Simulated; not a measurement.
# Pd3S8P2, PBE: a self-consistent calculation at fixed positions

Program: an electronic-structure code (development build), plane waves with its own PAW datasets. The cell is strained, with displaced atoms. It was generated, and needn't be a real material.

## Input

Lengths are in Å, energies in eV and positions fractional. Keys for the starting density, mixing and convergence are left out.

```yaml
crystal:
  lattice:
    - [6.833396, -0.061558, -0.064416]
    - [-3.470008, 5.971325, 0.044299]
    - [-0.068213, 0.014785, 7.323225]
  atoms:
    - { symbol: Pd, position: [0.513521, 0.999946, 0.00595] }
    - { symbol: Pd, position: [0.989234, 0.492607, 0.998827] }
    - { symbol: Pd, position: [0.495773, 0.492451, 0.006421] }
    - { symbol: S, position: [0.173687, 0.823822, 0.179164] }
    - { symbol: S, position: [0.174644, 0.346971, 0.173648] }
    - { symbol: S, position: [0.660646, 0.834941, 0.177722] }
    - { symbol: S, position: [0.822448, 0.169842, 0.821801] }
    - { symbol: S, position: [0.350014, 0.170168, 0.818121] }
    - { symbol: S, position: [0.822352, 0.648959, 0.824723] }
    - { symbol: P, position: [0.341289, 0.671776, 0.300978] }
    - { symbol: P, position: [0.670173, 0.330077, 0.689644] }
    - { symbol: S, position: [0.320674, 0.665213, 0.57487] }
    - { symbol: S, position: [0.671893, 0.334336, 0.42264] }
kpoints:
  mp_grid: { grid: [3, 3, 3], shift: [0.5, 0.5, 0.5] }
magnetization:
  spin_polarized: false
scf:
  occupations: { method: fermi_dirac }
  lower_state_search: "off"
hamiltonian:
  pseudopotentials: { kind: paw }
  xc: pbe
basis:
  ecutwfc: 420
```

## Result

- Free energy: -29649.8646 eV per cell, -2280.7588 eV per atom (its zero depends on the PAW datasets)
- Energy extrapolated to zero smearing: -29649.8641 eV per cell
- Valence electrons: 112
- k-points at the start of the run: 14
- Spin: not polarised

Electrons near each atom are the smooth valence density's integral over a sphere (radii in Å: Pd 1.40, S 1.32, P 1.39). The spheres may overlap, only waves up to 11 Å⁻¹ are summed, and the values aren't ionic charges.

| Atom | Electrons |
|---|---|
| Pd 1 | 17.60 |
| Pd 2 | 17.57 |
| Pd 3 | 17.52 |
| S 4 | 5.48 |
| S 5 | 5.52 |
| S 6 | 5.56 |
| S 7 | 5.57 |
| S 8 | 5.45 |
| S 9 | 5.50 |
| P 10 | 5.44 |
| P 11 | 5.52 |
| S 12 | 5.35 |
| S 13 | 5.42 |

Long-wave Fourier components of the smooth valence density, as its integral over the cell times exp(-iG·r), in electrons:

| h k l | d, Å | Re | Im |
|---|---|---|---|
| 0 0 1 | 7.322 | 50.9 | -1.24 |
| 1 -1 0 | 5.969 | -21.9 | 0.64 |
| 0 1 0 | 5.940 | -20.8 | -1.53 |
| 1 0 0 | 5.877 | -20.8 | 2.27 |
| 1 -1 -1 | 4.668 | -17.3 | 1.29 |
| 0 1 1 | 4.622 | 0.05 | -1.35 |
| 1 0 -1 | 4.615 | -0.46 | 0.78 |
| 0 1 -1 | 4.604 | -17.5 | -1.17 |
| 1 -1 1 | 4.586 | 0.48 | 0.58 |
| 1 0 1 | 4.552 | -17.4 | 3.11 |
| 0 0 2 | 3.661 | 27.9 | -2.13 |
| 1 -2 0 | 3.453 | -8.31 | 1.94 |
| 2 -1 0 | 3.416 | -8.50 | -3.07 |
| 1 1 0 | 3.400 | -8.28 | 0.91 |

This state isn't known to be the ground state.
